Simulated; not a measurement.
# SrZrO3, a composed functional: a self-consistent calculation at fixed positions

Program: an electronic-structure code (development build), plane waves with its own PAW datasets. The cell matches entry 1010424 of the Crystallography Open Database, at 0.985 times its volume per atom.

## Input

Lengths are in Å, energies in eV and positions fractional. Keys for the starting density, mixing and convergence are left out.

```yaml
crystal:
  lattice:
    - [4.068649, 0.0, 0.0]
    - [0.0, 4.068649, 0.0]
    - [0.0, 0.0, 4.068649]
  atoms:
    - { symbol: Sr, position: [0.0, 0.0, 0.0] }
    - { symbol: Zr, position: [0.5, 0.5, 0.5] }
    - { symbol: O, position: [0.5, 0.5, 0.0] }
    - { symbol: O, position: [0.0, 0.5, 0.5] }
    - { symbol: O, position: [0.5, 0.0, 0.5] }
kpoints:
  mp_grid: { grid: [3, 3, 3], shift: [0, 0, 0] }
magnetization:
  spin_polarized: false
scf:
  occupations: { method: fermi_dirac, width: 0.0885 }
hamiltonian:
  pseudopotentials: { kind: paw }
  xc:
    exchange: pbe
    correlation: pbe
    exx: { coeff: 0.428, omega: 0.317 }
basis:
  ecutwfc: 420
```

## Result

The hybrid ran on the mesh above. Its free energy and density were then corrected to a 5×5×5 mesh, by adding the change that a PBE run showed between the two meshes.

- Free energy: -9446.8551 eV per cell, -1889.3710 eV per atom (its zero depends on the PAW datasets)
- Valence electrons: 40
- k-points at the start of the run: 4
- Spin: not polarised

Electrons near each atom are the smooth valence density's integral over a sphere (radii in Å: Sr 1.40, Zr 1.40, O 0.95). The spheres may overlap, only waves up to 11 Å⁻¹ are summed, and the values aren't ionic charges.

| Atom | Electrons |
|---|---|
| Sr 1 | 7.96 |
| Zr 2 | 10.72 |
| O 3 | 5.85 |
| O 4 | 5.85 |
| O 5 | 5.85 |

Long-wave Fourier components of the smooth valence density, as its integral over the cell times exp(-iG·r), in electrons:

| h k l | d, Å | Re | Im |
|---|---|---|---|
| 0 0 1 | 4.069 | -6.83 | 0.00 |
| 0 1 0 | 4.069 | -6.83 | 0.00 |
| 1 0 0 | 4.069 | -6.83 | 0.00 |
| 0 1 1 | 2.877 | 5.46 | 0.00 |
| 0 1 -1 | 2.877 | 5.46 | 0.00 |
| 1 0 1 | 2.877 | 5.46 | 0.00 |
| 1 0 -1 | 2.877 | 5.46 | 0.00 |
| 1 1 0 | 2.877 | 5.46 | 0.00 |
| 1 -1 0 | 2.877 | 5.46 | 0.00 |
| 1 1 1 | 2.349 | 10.3 | 0.00 |
| 1 1 -1 | 2.349 | 10.3 | 0.00 |
| 1 -1 1 | 2.349 | 10.3 | 0.00 |
| 1 -1 -1 | 2.349 | 10.3 | 0.00 |
| 0 0 2 | 2.034 | 15.2 | 0.00 |

This state isn't known to be the ground state.
